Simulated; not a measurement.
# Cr2F10Ca2, PBE: a self-consistent calculation at fixed positions

Program: an electronic-structure code (development build), plane waves with its own PAW datasets. The cell is a slab in vacuum. It was generated, and needn't be a real material.

## Input

Lengths are in Å, energies in eV and positions fractional. Keys for the starting density, mixing and convergence are left out.

```yaml
crystal:
  lattice:
    - [5.750923, 0.0, 0.0]
    - [1.922885, -5.186805, 0.0]
    - [0.0, 0.0, 19.608321]
  atoms:
    - { symbol: Cr, position: [0.386289, 0.351699, 0.304975] }
    - { symbol: Cr, position: [0.143441, 0.129189, 0.13271] }
    - { symbol: F, position: [0.794524, 0.750521, 0.018046] }
    - { symbol: F, position: [0.338741, 0.299816, 0.114606] }
    - { symbol: F, position: [0.519013, 0.508625, 0.272144] }
    - { symbol: F, position: [0.992129, 0.940728, 0.19016] }
    - { symbol: Ca, position: [0.735845, 0.821141, 0.233] }
    - { symbol: Ca, position: [0.587516, 0.55022, 0.050343] }
    - { symbol: F, position: [0.625731, 0.093333, 0.333402] }
    - { symbol: F, position: [0.401628, 0.881919, 0.14031] }
    - { symbol: F, position: [0.997708, 0.656852, 0.312845] }
    - { symbol: F, position: [0.887824, 0.477508, 0.158607] }
    - { symbol: F, position: [0.332053, 0.192024, 0.238426] }
    - { symbol: F, position: [0.946506, 0.161203, 0.07067] }
kpoints:
  mp_grid: { grid: [4, 4, 1], shift: [0.0, 0.0, 0.0] }
magnetization:
  spin_polarized: false
scf:
  occupations: { method: fermi_dirac }
  lower_state_search: "off"
hamiltonian:
  pseudopotentials: { kind: paw }
  xc: pbe
basis:
  ecutwfc: 420
```

## Result

- Free energy: -18477.4464 eV per cell, -1319.8176 eV per atom (its zero depends on the PAW datasets)
- Energy extrapolated to zero smearing: -18477.0816 eV per cell
- Valence electrons: 118
- k-points at the start of the run: 10
- Spin: not polarised

Electrons near each atom are the smooth valence density's integral over a sphere (radii in Å: Cr 1.40, F 0.96, Ca 1.40). The spheres may overlap, only waves up to 11 Å⁻¹ are summed, and the values aren't ionic charges.

| Atom | Electrons |
|---|---|
| Cr 1 | 16.63 |
| Cr 2 | 16.09 |
| F 3 | 6.68 |
| F 4 | 6.76 |
| F 5 | 7.02 |
| F 6 | 6.76 |
| Ca 7 | 8.68 |
| Ca 8 | 8.51 |
| F 9 | 6.77 |
| F 10 | 6.86 |
| F 11 | 6.67 |
| F 12 | 6.71 |
| F 13 | 6.82 |
| F 14 | 6.83 |

Long-wave Fourier components of the smooth valence density, as its integral over the cell times exp(-iG·r), in electrons:

| h k l | d, Å | Re | Im |
|---|---|---|---|
| 0 0 1 | 19.608 | 37.5 | -88.4 |
| 0 0 2 | 9.804 | -32.0 | -31.9 |
| 0 0 3 | 6.536 | 2.67 | -0.56 |
| 1 0 0 | 5.392 | -5.38 | -1.33 |
| 1 0 1 | 5.199 | 1.75 | 8.60 |
| 1 0 -1 | 5.199 | 15.6 | -3.80 |
| 0 1 0 | 5.187 | 0.72 | -11.5 |
| 0 1 1 | 5.014 | -7.63 | -1.91 |
| 0 1 -1 | 5.014 | 16.4 | 1.51 |
| 0 0 4 | 4.902 | -3.33 | -23.9 |
| 1 0 2 | 4.725 | 0.55 | -4.10 |
| 1 0 -2 | 4.725 | 15.2 | 25.2 |
| 1 1 0 | 4.627 | -15.0 | 3.07 |
| 0 1 2 | 4.585 | -6.37 | -5.33 |

This state isn't known to be the ground state.
